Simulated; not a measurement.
# As4KBrO6, r2SCAN: a self-consistent calculation at fixed positions

Program: an electronic-structure code (development build), plane waves with its own PAW datasets. The cell is a known structure type with other elements put in, at an estimated volume, with no exact symmetry. It was generated, and needn't be a real material.

## Input

Lengths are in Å, energies in eV and positions fractional. Keys for the starting density, mixing and convergence are left out.

```yaml
crystal:
  lattice:
    - [5.2132504, 0.01330339, 0.05419398]
    - [-2.59510407, 4.4349204, 0.02178681]
    - [0.09176243, 0.09557626, 8.81098713]
  atoms:
    - { symbol: As, position: [0.314395, 0.683623, 0.279492] }
    - { symbol: As, position: [0.656578, 0.331978, 0.293063] }
    - { symbol: As, position: [0.31045, 0.639133, 0.70017] }
    - { symbol: As, position: [0.648552, 0.378948, 0.715219] }
    - { symbol: K, position: [0.967531, 0.961261, 0.976949] }
    - { symbol: Br, position: [0.997865, 0.016814, 0.508309] }
    - { symbol: O, position: [0.513199, 0.482071, 0.184294] }
    - { symbol: O, position: [0.975167, 0.502383, 0.191271] }
    - { symbol: O, position: [0.468776, 0.986405, 0.190252] }
    - { symbol: O, position: [0.511347, 0.506962, 0.804828] }
    - { symbol: O, position: [0.509952, 0.039462, 0.808119] }
    - { symbol: O, position: [0.997066, 0.476628, 0.803503] }
kpoints:
  mp_grid: { grid: [4, 4, 2], shift: [0.5, 0.5, 0.5] }
magnetization:
  spin_polarized: false
scf:
  occupations: { method: gaussian, width: 0.0353 }
  lower_state_search: "off"
hamiltonian:
  pseudopotentials: { kind: paw }
  xc: r2scan
basis:
  ecutwfc: 500
```

## Result

- Free energy: -27200.3972 eV per cell, -2266.6998 eV per atom (its zero depends on the PAW datasets)
- Energy extrapolated to zero smearing: -27200.3972 eV per cell
- Valence electrons: 112
- k-points at the start of the run: 16
- Spin: not polarised

Electrons near each atom are the smooth valence density's integral over a sphere (radii in Å: As 1.40, K 1.40, Br 1.40, O 0.95). The spheres may overlap, only waves up to 11 Å⁻¹ are summed, and the values aren't ionic charges.

| Atom | Electrons |
|---|---|
| As 1 | 15.94 |
| As 2 | 16.04 |
| As 3 | 15.18 |
| As 4 | 17.07 |
| K 5 | 7.80 |
| Br 6 | 6.07 |
| O 7 | 5.90 |
| O 8 | 5.98 |
| O 9 | 6.10 |
| O 10 | 6.38 |
| O 11 | 5.82 |
| O 12 | 5.94 |

Long-wave Fourier components of the smooth valence density, as its integral over the cell times exp(-iG·r), in electrons:

| h k l | d, Å | Re | Im |
|---|---|---|---|
| 0 0 1 | 8.808 | 0.40 | 1.49 |
| 1 0 0 | 4.505 | -22.5 | -0.01 |
| 1 -1 0 | 4.486 | -20.0 | -6.02 |
| 0 1 0 | 4.441 | -26.7 | 0.53 |
| 0 0 2 | 4.404 | -53.8 | -1.05 |
| 1 0 1 | 4.059 | 2.38 | 3.05 |
| 1 -1 1 | 4.008 | 1.45 | 5.98 |
| 0 1 1 | 4.000 | 6.18 | -3.10 |
| 1 -1 -1 | 3.986 | 5.23 | -8.56 |
| 1 0 -1 | 3.964 | 4.07 | 1.36 |
| 0 1 -1 | 3.931 | 3.17 | 5.11 |
| 1 0 2 | 3.196 | 28.3 | 3.95 |
| 0 1 2 | 3.162 | 38.3 | 5.74 |
| 1 -1 2 | 3.154 | 32.1 | 4.10 |

This state isn't known to be the ground state.
